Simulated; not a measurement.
# LiN4, a composed functional: a self-consistent calculation at fixed positions

Program: an electronic-structure code (development build), plane waves with its own PAW datasets. The system is an isolated atom, molecule or cluster in a periodic box.

## Input

Lengths are in Å, energies in eV and positions fractional. Keys for the starting density, mixing and convergence are left out.

```yaml
crystal:
  lattice:
    - [13.672186, 0.0, 0.0]
    - [0.0, 13.961516, 0.0]
    - [0.0, 0.0, 13.593056]
  atoms:
    - { symbol: Li, position: [0.526291404, 0.500227316, 0.537153867] }
    - { symbol: "N", position: [0.594798022, 0.396804819, 0.581774471] }
    - { symbol: "N", position: [0.405201978, 0.490479249, 0.564583273] }
    - { symbol: "N", position: [0.549646137, 0.511087618, 0.407560782] }
    - { symbol: "N", position: [0.57851294, 0.603195181, 0.592439218] }
kpoints:
  mp_grid: { grid: [1, 1, 1], shift: [0, 0, 0] }
magnetization:
  spin_polarized: true
scf:
  occupations: { method: gaussian, width: 0.0641 }
hamiltonian:
  pseudopotentials: { kind: paw }
  xc:
    exchange: pbe
    correlation: pbe
    exx: { coeff: 0.195, omega: 0.289 }
basis:
  ecutwfc: 420
```

## Result

- Free energy: -1720.7471 eV per cell, -344.1494 eV per atom (its zero depends on the PAW datasets)
- Valence electrons: 23
- k-points at the start of the run: 1
- Spin: collinear
- Total spin moment of the cell: about 0.1 μB

Electrons near each atom are the smooth valence density's integral over a sphere (radii in Å: Li 1.40, N 1.02). The spheres may overlap, only waves up to 11 Å⁻¹ are summed, and the values aren't ionic charges. The spin moments are the program's own, from other spheres that don't overlap.

| Atom | Electrons | Spin moment, μB |
|---|---|---|
| Li 1 | 4.96 | -0.01 |
| N 2 | 4.15 | 1.81 |
| N 3 | 4.18 | -1.64 |
| N 4 | 4.16 | -1.76 |
| N 5 | 4.16 | 1.74 |

Long-wave Fourier components of the smooth valence density, as its integral over the cell times exp(-iG·r), in electrons:

| h k l | d, Å | Re | Im |
|---|---|---|---|
| 0 1 0 | 13.961 | -20.4 | 0.06 |
| 1 0 0 | 13.672 | -19.9 | 4.29 |
| 0 0 1 | 13.593 | -19.7 | 4.99 |
| 1 1 0 | 9.768 | 17.7 | -3.42 |
| 1 -1 0 | 9.768 | 17.8 | -2.93 |
| 0 1 1 | 9.739 | 17.7 | -3.78 |
| 0 1 -1 | 9.739 | 17.4 | 3.94 |
| 1 0 1 | 9.640 | 16.3 | -7.38 |
| 1 0 -1 | 9.640 | 17.8 | 0.52 |
| 1 1 1 | 7.933 | -15.1 | 5.65 |
| 1 1 -1 | 7.933 | -15.5 | -0.44 |
| 1 -1 1 | 7.933 | -14.9 | 5.38 |
| 1 -1 -1 | 7.933 | -15.5 | -0.56 |
| 0 2 0 | 6.981 | 14.2 | -0.10 |

This state isn't known to be the ground state.
